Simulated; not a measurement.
# TaGa, PBE: a self-consistent calculation at fixed positions

Program: an electronic-structure code (development build), plane waves with its own PAW datasets. The system is an isolated atom, molecule or cluster in a periodic box.

## Input

Lengths are in Å, energies in eV and positions fractional. Keys for the starting density, mixing and convergence are left out.

```yaml
crystal:
  lattice:
    - [10.306116, 0.0, 0.0]
    - [0.0, 10.306116, 0.0]
    - [0.0, 0.0, 10.306116]
  atoms:
    - { symbol: Ta, position: [0.5, 0.5, 0.383996642], spin: 2.0 }
    - { symbol: Ga, position: [0.5, 0.5, 0.616003358] }
kpoints:
  mp_grid: { grid: [1, 1, 1], shift: [0.0, 0.0, 0.0] }
magnetization:
  spin_polarized: true
scf:
  occupations: { method: fermi_dirac }
hamiltonian:
  pseudopotentials: { kind: paw }
  xc: pbe
basis:
  ecutwfc: 420
```

## Result

- Free energy: -13706.6022 eV per cell, -6853.3011 eV per atom (its zero depends on the PAW datasets)
- Energy extrapolated to zero smearing: -13706.5363 eV per cell
- Valence electrons: 26
- k-points at the start of the run: 1
- Spin: collinear
- Total spin moment of the cell: about 4.2 μB

Electrons near each atom are the smooth valence density's integral over a sphere (radii in Å: Ta 1.40, Ga 1.40). The spheres may overlap, only waves up to 11 Å⁻¹ are summed, and the values aren't ionic charges. The spin moments are the program's own, from other spheres that don't overlap.

| Atom | Electrons | Spin moment, μB |
|---|---|---|
| Ta 1 | 10.96 | 1.64 |
| Ga 2 | 11.85 | 0.21 |

Long-wave Fourier components of the smooth valence density, as its integral over the cell times exp(-iG·r), in electrons:

| h k l | d, Å | Re | Im |
|---|---|---|---|
| 0 0 1 | 10.306 | -18.4 | 0.30 |
| 0 1 0 | 10.306 | -24.6 | 0.00 |
| 1 0 0 | 10.306 | -24.6 | 0.00 |
| 0 1 1 | 7.287 | 17.4 | -0.53 |
| 0 1 -1 | 7.287 | 17.4 | 0.53 |
| 1 0 1 | 7.287 | 17.4 | -0.53 |
| 1 0 -1 | 7.287 | 17.4 | 0.53 |
| 1 1 0 | 7.287 | 23.3 | 0.00 |
| 1 -1 0 | 7.287 | 23.3 | 0.00 |
| 1 1 1 | 5.950 | -16.6 | 0.73 |
| 1 1 -1 | 5.950 | -16.6 | -0.73 |
| 1 -1 1 | 5.950 | -16.6 | 0.73 |
| 1 -1 -1 | 5.950 | -16.6 | -0.73 |
| 0 0 2 | 5.153 | 2.56 | -1.18 |

This state isn't known to be the ground state.
